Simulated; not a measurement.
# Mn4Sr4Sn4S, PBE: a self-consistent calculation at fixed positions

Program: an electronic-structure code (development build), plane waves with its own PAW datasets. The cell is a crystal's, with a point defect. It was generated, and needn't be a real material.

## Input

Lengths are in Å, energies in eV and positions fractional. Keys for the starting density, mixing and convergence are left out.

```yaml
crystal:
  lattice:
    - [9.769846, 0.113735, 0.001668]
    - [0.056867, 4.756111, 0.045959]
    - [0.001388, 0.0765, 8.091952]
  atoms:
    - { symbol: Mn, position: [0.379773, 0.246495, 0.479046], spin: 4.5 }
    - { symbol: Mn, position: [0.847434, 0.220262, 0.500945], spin: 4.5 }
    - { symbol: Mn, position: [0.130068, 0.771346, 0.497233], spin: -4.5 }
    - { symbol: Mn, position: [0.630001, 0.772003, 0.472749], spin: -4.5 }
    - { symbol: Sr, position: [0.122735, 0.257248, 0.183549] }
    - { symbol: Sr, position: [0.609735, 0.253661, 0.171952] }
    - { symbol: Sr, position: [0.374121, 0.778695, 0.839892] }
    - { symbol: Sr, position: [0.878305, 0.724844, 0.836204] }
    - { symbol: Sn, position: [0.133536, 0.229292, 0.717939] }
    - { symbol: Sn, position: [0.616842, 0.252015, 0.719816] }
    - { symbol: Sn, position: [0.381815, 0.76812, 0.294345] }
    - { symbol: Sn, position: [0.868985, 0.778026, 0.294066] }
    - { symbol: S, position: [0.058576, 0.748692, 0.098322] }
kpoints:
  mp_grid: { grid: [2, 4, 3], shift: [0.5, 0.0, 0.5] }
magnetization:
  spin_polarized: true
scf:
  occupations: { method: cold, width: 0.017 }
hamiltonian:
  pseudopotentials: { kind: paw }
  xc: pbe
total_charge: 1
basis:
  ecutwfc: 420
```

## Result

- Free energy: -54782.0744 eV per cell, -4214.0057 eV per atom (its zero depends on the PAW datasets)
- Energy extrapolated to zero smearing: -54782.0746 eV per cell
- Valence electrons: 161
- k-points at the start of the run: 12
- Spin: collinear
- Total spin moment of the cell: about 0.2 μB

Electrons near each atom are the smooth valence density's integral over a sphere (radii in Å: Mn 1.40, Sr 1.40, Sn 1.40, S 1.32). The spheres may overlap, only waves up to 11 Å⁻¹ are summed, and the values aren't ionic charges. The spin moments are the program's own, from other spheres that don't overlap.

| Atom | Electrons | Spin moment, μB |
|---|---|---|
| Mn 1 | 13.88 | 3.97 |
| Mn 2 | 13.86 | 3.95 |
| Mn 3 | 13.82 | -4.08 |
| Mn 4 | 13.90 | -3.92 |
| Sr 5 | 8.20 | -0.01 |
| Sr 6 | 7.99 | 0.01 |
| Sr 7 | 7.96 | 0.01 |
| Sr 8 | 8.00 | 0.00 |
| Sn 9 | 12.21 | 0.05 |
| Sn 10 | 12.22 | 0.01 |
| Sn 11 | 12.33 | 0.00 |
| Sn 12 | 12.35 | -0.01 |
| S 13 | 5.53 | -0.02 |

Long-wave Fourier components of the smooth valence density, as its integral over the cell times exp(-iG·r), in electrons:

| h k l | d, Å | Re | Im |
|---|---|---|---|
| 1 0 0 | 9.768 | 0.95 | -1.11 |
| 0 0 1 | 8.091 | -47.1 | -7.85 |
| 1 0 1 | 6.231 | 5.51 | -2.96 |
| 1 0 -1 | 6.231 | 5.35 | -3.47 |
| 2 0 0 | 4.884 | -0.01 | -3.74 |
| 0 1 0 | 4.755 | 10.3 | 3.94 |
| 1 1 0 | 4.315 | 2.15 | 6.18 |
| 1 -1 0 | 4.236 | -0.61 | -6.57 |
| 2 0 1 | 4.181 | 23.9 | -5.12 |
| 2 0 -1 | 4.181 | -7.57 | 0.68 |
| 0 1 1 | 4.134 | 14.0 | 1.29 |
| 0 1 -1 | 4.065 | -27.7 | 4.23 |
| 0 0 2 | 4.045 | -1.36 | 7.97 |
| 1 1 1 | 3.835 | 1.27 | 0.85 |

This state isn't known to be the ground state.
